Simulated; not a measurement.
# Ce3Au3In3, PBE +U: a self-consistent calculation at fixed positions

Program: an electronic-structure code (development build), plane waves with its own PAW datasets. The cell is a known structure type with other elements put in, at an estimated volume. It was generated, and needn't be a real material.

## Input

Lengths are in Å, energies in eV and positions fractional. Keys for the starting density, mixing and convergence are left out.

```yaml
crystal:
  lattice:
    - [4.02242325, 6.96703776, 0.0]
    - [-4.02242325, 6.96703776, 0.0]
    - [0.0, 0.0, 4.20292578]
  atoms:
    - { symbol: Ce, position: [0.40685, 0.59315, 0.5], spin: 1.0 }
    - { symbol: Ce, position: [0.59315, 0.0, 0.5], spin: 1.0 }
    - { symbol: Ce, position: [0.0, 0.40685, 0.5], spin: 1.0 }
    - { symbol: Au, position: [0.0, 0.0, 0.5], spin: 0.0 }
    - { symbol: Au, position: [0.3333, 0.3334, 0.0], spin: 0.0 }
    - { symbol: Au, position: [0.6667, 0.6666, 0.0], spin: 0.0 }
    - { symbol: In, position: [0.7416, 0.2584, 0.0], spin: 0.0 }
    - { symbol: In, position: [0.2584, 0.0, 0.0], spin: 0.0 }
    - { symbol: In, position: [0.0, 0.7416, 0.0], spin: 0.0 }
kpoints:
  mp_grid: { grid: [3, 3, 4], shift: [0.0, 0.0, 0.5] }
magnetization:
  spin_polarized: true
scf:
  occupations: { method: fermi_dirac }
hamiltonian:
  pseudopotentials: { kind: paw }
  xc: pbe
  hubbard:
    projectors: all-electron-ortho-atomic
    sites: [{ species: Ce, l: f, u_eff: 3.72 }]
basis:
  ecutwfc: 420
```

## Result

- Free energy: -75972.8379 eV per cell, -8441.4264 eV per atom (its zero depends on the PAW datasets)
- Energy extrapolated to zero smearing: -75972.7638 eV per cell
- Valence electrons: 132
- k-points at the start of the run: 8
- Spin: collinear
- Total spin moment of the cell: about 3.2 μB

Electrons near each atom are the smooth valence density's integral over a sphere (radii in Å: Ce 1.40, Au 1.40, In 1.40). The spheres may overlap, only waves up to 11 Å⁻¹ are summed, and the values aren't ionic charges. The spin moments are the program's own, from other spheres that don't overlap.

| Atom | Electrons | Spin moment, μB |
|---|---|---|
| Ce 1 | 9.25 | 1.01 |
| Ce 2 | 9.25 | 1.01 |
| Ce 3 | 9.25 | 1.01 |
| Au 4 | 17.84 | 0.00 |
| Au 5 | 17.86 | 0.00 |
| Au 6 | 17.86 | 0.00 |
| In 7 | 11.46 | 0.00 |
| In 8 | 11.46 | 0.00 |
| In 9 | 11.46 | 0.00 |

Long-wave Fourier components of the smooth valence density, as its integral over the cell times exp(-iG·r), in electrons:

| h k l | d, Å | Re | Im |
|---|---|---|---|
| 0 1 0 | 6.967 | 3.81 | 0.00 |
| 1 0 0 | 6.967 | 3.83 | 0.00 |
| 1 1 0 | 6.967 | 3.83 | 0.00 |
| 0 0 1 | 4.203 | 22.4 | 0.00 |
| 1 -1 0 | 4.022 | 24.3 | -6.06 |
| 1 2 0 | 4.022 | 24.3 | -6.06 |
| 2 1 0 | 4.022 | 24.3 | 6.06 |
| 0 1 1 | 3.599 | -15.2 | 0.00 |
| 0 1 -1 | 3.599 | -15.2 | 0.00 |
| 1 0 1 | 3.599 | -15.2 | 0.00 |
| 1 0 -1 | 3.599 | -15.2 | 0.00 |
| 1 1 1 | 3.599 | -15.2 | 0.00 |
| 1 1 -1 | 3.599 | -15.2 | 0.00 |
| 0 2 0 | 3.483 | 1.62 | 0.00 |

This state isn't known to be the ground state. An open f shell has many self-consistent states, and a run often ends in a higher one.
